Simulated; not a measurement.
# NdPb3, PBE: a self-consistent calculation at fixed positions

Program: an electronic-structure code (development build), plane waves with its own PAW datasets. The cell is a known structure type with other elements put in, at an estimated volume. It was generated, and needn't be a real material.

## Input

Lengths are in Å, energies in eV and positions fractional. Keys for the starting density, mixing and convergence are left out.

```yaml
crystal:
  lattice:
    - [4.847475, 0.0, 0.0]
    - [0.0, 4.847475, 0.0]
    - [0.0, 0.0, 4.847475]
  atoms:
    - { symbol: Nd, position: [0.0, 0.0, 0.0] }
    - { symbol: Pb, position: [0.0, 0.5, 0.5] }
    - { symbol: Pb, position: [0.5, 0.0, 0.5] }
    - { symbol: Pb, position: [0.5, 0.5, 0.0] }
kpoints:
  mp_grid: { grid: [4, 4, 4], shift: [0.5, 0.5, 0.5] }
magnetization:
  spin_polarized: false
scf:
  occupations: { method: fermi_dirac }
  lower_state_search: "off"
hamiltonian:
  pseudopotentials: { kind: paw }
  xc: pbe
basis:
  ecutwfc: 420
```

## Result

- Free energy: -43050.2926 eV per cell, -10762.5732 eV per atom (its zero depends on the PAW datasets)
- Energy extrapolated to zero smearing: -43049.9968 eV per cell
- Valence electrons: 56
- k-points at the start of the run: 4
- Spin: not polarised

Electrons near each atom are the smooth valence density's integral over a sphere (radii in Å: Nd 1.40, Pb 1.40). The spheres may overlap, only waves up to 11 Å⁻¹ are summed, and the values aren't ionic charges.

| Atom | Electrons |
|---|---|
| Nd 1 | 11.54 |
| Pb 2 | 12.06 |
| Pb 3 | 12.06 |
| Pb 4 | 12.06 |

Long-wave Fourier components of the smooth valence density, as its integral over the cell times exp(-iG·r), in electrons:

| h k l | d, Å | Re | Im |
|---|---|---|---|
| 0 0 1 | 4.848 | -0.64 | 0.00 |
| 0 1 0 | 4.848 | -0.64 | 0.00 |
| 1 0 0 | 4.848 | -0.64 | 0.00 |
| 0 1 1 | 3.428 | -0.96 | 0.00 |
| 0 1 -1 | 3.428 | -0.96 | 0.00 |
| 1 0 1 | 3.428 | -0.96 | 0.00 |
| 1 0 -1 | 3.428 | -0.96 | 0.00 |
| 1 1 0 | 3.428 | -0.96 | 0.00 |
| 1 -1 0 | 3.428 | -0.96 | 0.00 |
| 1 1 1 | 2.799 | 26.7 | 0.00 |
| 1 1 -1 | 2.799 | 26.7 | 0.00 |
| 1 -1 1 | 2.799 | 26.7 | 0.00 |
| 1 -1 -1 | 2.799 | 26.7 | 0.00 |
| 0 0 2 | 2.424 | 22.0 | 0.00 |

This state isn't known to be the ground state.
